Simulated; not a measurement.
# F6YCs2Na, PBEsol: a self-consistent calculation at fixed positions

Program: an electronic-structure code (development build), plane waves with its own PAW datasets. The cell matches entry 1539464 of the Crystallography Open Database, at 1.047 times its volume per atom.

## Input

Lengths are in Å, energies in eV and positions fractional. Keys for the starting density, mixing and convergence are left out.

```yaml
crystal:
  lattice:
    - [0.0, 4.608128, 4.608128]
    - [4.608128, 0.0, 4.608128]
    - [4.608128, 4.608128, 0.0]
  atoms:
    - { symbol: F, position: [0.75, 0.25, 0.25] }
    - { symbol: F, position: [0.25, 0.75, 0.25] }
    - { symbol: F, position: [0.25, 0.75, 0.75] }
    - { symbol: F, position: [0.75, 0.25, 0.75] }
    - { symbol: F, position: [0.25, 0.25, 0.75] }
    - { symbol: F, position: [0.75, 0.75, 0.25] }
    - { symbol: "Y", position: [0.0, 0.0, 0.0] }
    - { symbol: Cs, position: [0.25, 0.25, 0.25] }
    - { symbol: Cs, position: [0.75, 0.75, 0.75] }
    - { symbol: Na, position: [0.5, 0.5, 0.5] }
kpoints:
  mp_grid: { grid: [4, 4, 4], shift: [0.0, 0.0, 0.0] }
magnetization:
  spin_polarized: false
scf:
  occupations: { method: fermi_dirac, width: 0.0255 }
  lower_state_search: "off"
hamiltonian:
  pseudopotentials: { kind: paw }
  xc: pbesol
basis:
  ecutwfc: 420
```

## Result

- Free energy: -21261.2022 eV per cell, -2126.1202 eV per atom (its zero depends on the PAW datasets)
- Energy extrapolated to zero smearing: -21261.2022 eV per cell
- Valence electrons: 80
- k-points at the start of the run: 8
- Spin: not polarised

Electrons near each atom are the smooth valence density's integral over a sphere (radii in Å: F 0.96, Y 1.40, Cs 1.40, Na 1.40). The spheres may overlap, only waves up to 11 Å⁻¹ are summed, and the values aren't ionic charges.

| Atom | Electrons |
|---|---|
| F 1 | 6.67 |
| F 2 | 6.67 |
| F 3 | 6.67 |
| F 4 | 6.67 |
| F 5 | 6.67 |
| F 6 | 6.67 |
| Y 7 | 8.77 |
| Cs 8 | 6.69 |
| Cs 9 | 6.69 |
| Na 10 | 8.41 |

Long-wave Fourier components of the smooth valence density, as its integral over the cell times exp(-iG·r), in electrons:

| h k l | d, Å | Re | Im |
|---|---|---|---|
| 0 0 1 | 5.321 | 0.14 | 0.00 |
| 0 1 0 | 5.321 | 0.14 | 0.00 |
| 1 0 0 | 5.321 | 0.14 | 0.00 |
| 1 1 1 | 5.321 | 0.14 | 0.00 |
| 0 1 1 | 4.608 | 17.1 | 0.00 |
| 1 0 1 | 4.608 | 17.1 | 0.00 |
| 1 1 0 | 4.608 | 17.1 | 0.00 |
| 0 1 -1 | 3.258 | 8.01 | 0.00 |
| 1 0 -1 | 3.258 | 8.01 | 0.00 |
| 1 1 2 | 3.258 | 8.01 | 0.00 |
| 1 2 1 | 3.258 | 8.01 | 0.00 |
| 1 -1 0 | 3.258 | 8.01 | 0.00 |
| 2 1 1 | 3.258 | 8.01 | 0.00 |
| 1 1 -1 | 2.779 | -1.65 | 0.00 |

This state isn't known to be the ground state.
